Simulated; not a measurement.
# In8Tm16, PBE: a self-consistent calculation at fixed positions

Program: an electronic-structure code (development build), plane waves with its own PAW datasets. The cell is disordered. It was generated, and needn't be a real material.

## Input

Lengths are in Å, energies in eV and positions fractional. Keys for the starting density, mixing and convergence are left out.

```yaml
crystal:
  lattice:
    - [8.735736, -0.26055, 1.474427]
    - [0.847932, 9.833732, 0.532329]
    - [-1.737507, -1.913038, 7.87101]
  atoms:
    - { symbol: In, position: [0.307258, 0.273396, 0.446118] }
    - { symbol: In, position: [0.887116, 0.016711, 0.419636] }
    - { symbol: In, position: [0.256197, 0.576693, 0.044529] }
    - { symbol: In, position: [0.079374, 0.038595, 0.860864] }
    - { symbol: In, position: [0.106221, 0.264432, 0.721223] }
    - { symbol: In, position: [0.895748, 0.60105, 0.468544] }
    - { symbol: In, position: [0.753286, 0.780149, 0.31232] }
    - { symbol: In, position: [0.245184, 0.248761, 0.019286] }
    - { symbol: Tm, position: [0.22129, 0.551349, 0.383959] }
    - { symbol: Tm, position: [0.828214, 0.459167, 0.737264] }
    - { symbol: Tm, position: [0.559995, 0.597301, 0.536536] }
    - { symbol: Tm, position: [0.636628, 0.223017, 0.497287] }
    - { symbol: Tm, position: [0.949317, 0.487892, 0.110022] }
    - { symbol: Tm, position: [0.187264, 0.033683, 0.215184] }
    - { symbol: Tm, position: [0.163893, 0.882591, 0.532841] }
    - { symbol: Tm, position: [0.873709, 0.907382, 0.052102] }
    - { symbol: Tm, position: [0.970814, 0.296983, 0.389638] }
    - { symbol: Tm, position: [0.585906, 0.459602, 0.14785] }
    - { symbol: Tm, position: [0.11065, 0.659013, 0.757914] }
    - { symbol: Tm, position: [0.425549, 0.785268, 0.275115] }
    - { symbol: Tm, position: [0.778606, 0.195689, 0.905259] }
    - { symbol: Tm, position: [0.596514, 0.705289, 0.929599] }
    - { symbol: Tm, position: [0.416942, 0.376298, 0.788857] }
    - { symbol: Tm, position: [0.512983, 0.039332, 0.043818] }
kpoints:
  mp_grid: { grid: [2, 2, 3], shift: [0.0, 0.0, 0.5] }
magnetization:
  spin_polarized: false
scf:
  occupations: { method: fermi_dirac }
  lower_state_search: "off"
hamiltonian:
  pseudopotentials: { kind: paw }
  xc: pbe
basis:
  ecutwfc: 420
```

## Result

- Free energy: -251360.6599 eV per cell, -10473.3608 eV per atom (its zero depends on the PAW datasets)
- Energy extrapolated to zero smearing: -251357.8621 eV per cell
- Valence electrons: 472
- k-points at the start of the run: 8
- Spin: not polarised

Electrons near each atom are the smooth valence density's integral over a sphere (radii in Å: In 1.40, Tm 1.40). The spheres may overlap, only waves up to 11 Å⁻¹ are summed, and the values aren't ionic charges.

| Atom | Electrons |
|---|---|
| In 1 | 11.65 |
| In 2 | 11.67 |
| In 3 | 11.66 |
| In 4 | 11.71 |
| In 5 | 11.65 |
| In 6 | 11.78 |
| In 7 | 11.67 |
| In 8 | 11.66 |
| Tm 9 | 21.06 |
| Tm 10 | 21.06 |
| Tm 11 | 20.97 |
| Tm 12 | 20.94 |
| Tm 13 | 20.99 |
| Tm 14 | 21.02 |
| Tm 15 | 20.96 |
| Tm 16 | 20.96 |
| Tm 17 | 21.01 |
| Tm 18 | 20.91 |
| Tm 19 | 20.93 |
| Tm 20 | 21.04 |
| Tm 21 | 20.91 |
| Tm 22 | 20.95 |
| Tm 23 | 21.00 |
| Tm 24 | 20.89 |

Long-wave Fourier components of the smooth valence density, as its integral over the cell times exp(-iG·r), in electrons:

| h k l | d, Å | Re | Im |
|---|---|---|---|
| 0 1 0 | 9.676 | -47.2 | -9.89 |
| 1 0 0 | 8.841 | 15.5 | 0.55 |
| 0 0 1 | 8.119 | 8.33 | -27.0 |
| 0 1 -1 | 6.917 | 0.61 | 26.7 |
| 1 1 0 | 6.721 | 28.2 | -23.2 |
| 1 -1 0 | 6.348 | 6.50 | 1.26 |
| 1 0 -1 | 6.071 | -5.94 | 11.7 |
| 1 0 1 | 5.893 | -29.9 | 31.8 |
| 0 1 1 | 5.698 | 46.7 | -30.7 |
| 1 1 -1 | 5.632 | -6.56 | -10.2 |
| 1 -1 1 | 5.280 | 36.5 | 9.43 |
| 0 2 0 | 4.838 | 16.6 | -13.0 |
| 1 1 1 | 4.817 | -53.6 | 25.8 |
| 1 -1 -1 | 4.762 | -11.2 | 12.0 |

This state isn't known to be the ground state.
